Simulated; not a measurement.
# ZnBr2, r2SCAN: a self-consistent calculation at fixed positions

Program: an electronic-structure code (development build), plane waves with its own PAW datasets. The cell is disordered. It was generated, and needn't be a real material.

## Input

Lengths are in Å, energies in eV and positions fractional. Keys for the starting density, mixing and convergence are left out.

```yaml
crystal:
  lattice:
    - [4.011307, 0.065904, 0.221614]
    - [-0.043572, 4.552655, 0.550219]
    - [-0.347114, -1.044235, 4.633834]
  atoms:
    - { symbol: Zn, position: [0.394796, 0.640647, 0.819163] }
    - { symbol: Br, position: [0.381275, 0.188701, 0.26223] }
    - { symbol: Br, position: [0.89275, 0.13225, 0.746669] }
kpoints:
  mp_grid: { grid: [5, 4, 4], shift: [0.0, 0.0, 0.5] }
magnetization:
  spin_polarized: false
scf:
  occupations: { method: fermi_dirac }
  lower_state_search: "off"
hamiltonian:
  pseudopotentials: { kind: paw }
  xc: r2scan
basis:
  ecutwfc: 500
```

## Result

- Free energy: -8910.8489 eV per cell, -2970.2830 eV per atom (its zero depends on the PAW datasets)
- Energy extrapolated to zero smearing: -8910.8140 eV per cell
- Valence electrons: 26
- k-points at the start of the run: 40
- Spin: not polarised

Electrons near each atom are the smooth valence density's integral over a sphere (radii in Å: Zn 1.40, Br 1.40). The spheres may overlap, only waves up to 11 Å⁻¹ are summed, and the values aren't ionic charges.

| Atom | Electrons |
|---|---|
| Zn 1 | 10.57 |
| Br 2 | 5.99 |
| Br 3 | 5.99 |

Long-wave Fourier components of the smooth valence density, as its integral over the cell times exp(-iG·r), in electrons:

| h k l | d, Å | Re | Im |
|---|---|---|---|
| 0 0 1 | 4.738 | 3.73 | 9.00 |
| 0 1 0 | 4.563 | -1.21 | -0.40 |
| 1 0 0 | 4.017 | -7.28 | -6.04 |
| 0 1 -1 | 3.464 | 4.43 | 7.24 |
| 0 1 1 | 3.134 | -8.98 | -0.95 |
| 1 0 -1 | 3.097 | -3.56 | -0.53 |
| 1 0 1 | 3.032 | -1.78 | -3.70 |
| 1 1 0 | 3.032 | 8.44 | -1.05 |
| 1 -1 0 | 2.998 | 1.42 | 8.53 |
| 1 1 -1 | 2.655 | 0.50 | -11.8 |
| 1 -1 1 | 2.592 | -10.9 | 2.95 |
| 1 -1 -1 | 2.478 | 10.3 | 3.60 |
| 1 1 1 | 2.463 | 5.71 | 9.23 |
| 0 0 2 | 2.369 | -7.90 | 5.78 |

This state isn't known to be the ground state.
